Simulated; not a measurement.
# Mo5S8Tl, r2SCAN: a self-consistent calculation at fixed positions

Program: an electronic-structure code (development build), plane waves with its own PAW datasets. The cell is a slab in vacuum. It was generated, and needn't be a real material.

## Input

Lengths are in Å, energies in eV and positions fractional. Keys for the starting density, mixing and convergence are left out.

```yaml
crystal:
  lattice:
    - [3.367876, 0.0, 0.0]
    - [0.301541, 8.700657, 0.0]
    - [0.0, 0.0, 19.701587]
  atoms:
    - { symbol: Mo, position: [0.421012, 0.47654, 0.038294] }
    - { symbol: S, position: [0.891879, 0.188396, 0.242171] }
    - { symbol: S, position: [0.428844, 0.500377, 0.235519] }
    - { symbol: S, position: [0.500008, 0.280297, 0.111567] }
    - { symbol: S, position: [0.89211, 0.509121, 0.396974] }
    - { symbol: Mo, position: [0.936758, 0.408743, 0.176159] }
    - { symbol: Mo, position: [0.388407, 0.322521, 0.325447] }
    - { symbol: Tl, position: [0.845549, 0.985161, 0.024207] }
    - { symbol: S, position: [0.507225, 0.885605, 0.159854] }
    - { symbol: S, position: [0.929386, 0.814095, 0.339023] }
    - { symbol: Mo, position: [0.435633, 0.989918, 0.294507] }
    - { symbol: Mo, position: [0.962851, 0.762162, 0.222658] }
    - { symbol: S, position: [0.519782, 0.108808, 0.398889] }
    - { symbol: S, position: [0.057484, 0.624463, 0.11844] }
kpoints:
  mp_grid: { grid: [5, 2, 1], shift: [0.0, 0.0, 0.0] }
magnetization:
  spin_polarized: false
scf:
  occupations: { method: fermi_dirac }
  lower_state_search: "off"
hamiltonian:
  pseudopotentials: { kind: paw }
  xc: r2scan
basis:
  ecutwfc: 500
```

## Result

- Free energy: -43542.5248 eV per cell, -3110.1803 eV per atom (its zero depends on the PAW datasets)
- Energy extrapolated to zero smearing: -43542.3276 eV per cell
- Valence electrons: 131
- k-points at the start of the run: 6
- Spin: not polarised

Electrons near each atom are the smooth valence density's integral over a sphere (radii in Å: Mo 1.40, S 1.32, Tl 1.40). The spheres may overlap, only waves up to 11 Å⁻¹ are summed, and the values aren't ionic charges.

| Atom | Electrons |
|---|---|
| Mo 1 | 12.50 |
| S 2 | 5.56 |
| S 3 | 5.96 |
| S 4 | 5.67 |
| S 5 | 5.03 |
| Mo 6 | 13.48 |
| Mo 7 | 12.47 |
| Tl 8 | 11.15 |
| S 9 | 5.50 |
| S 10 | 5.46 |
| Mo 11 | 12.69 |
| Mo 12 | 12.88 |
| S 13 | 5.34 |
| S 14 | 5.70 |

Long-wave Fourier components of the smooth valence density, as its integral over the cell times exp(-iG·r), in electrons:

| h k l | d, Å | Re | Im |
|---|---|---|---|
| 0 0 1 | 19.702 | 24.5 | -93.1 |
| 0 0 2 | 9.851 | -26.9 | -9.01 |
| 0 1 0 | 8.701 | -6.93 | -6.79 |
| 0 1 1 | 7.959 | -12.0 | 8.25 |
| 0 1 -1 | 7.959 | -4.48 | -1.15 |
| 0 0 3 | 6.567 | 17.7 | 0.32 |
| 0 1 2 | 6.521 | 4.35 | 12.0 |
| 0 1 -2 | 6.521 | -8.65 | -17.2 |
| 0 1 3 | 5.242 | 7.27 | 1.60 |
| 0 1 -3 | 5.242 | 21.6 | -17.7 |
| 0 0 4 | 4.925 | 7.98 | -12.5 |
| 0 2 0 | 4.350 | 17.0 | 22.2 |
| 0 1 4 | 4.286 | 2.15 | -1.47 |
| 0 1 -4 | 4.286 | 17.8 | 16.8 |

This state isn't known to be the ground state.
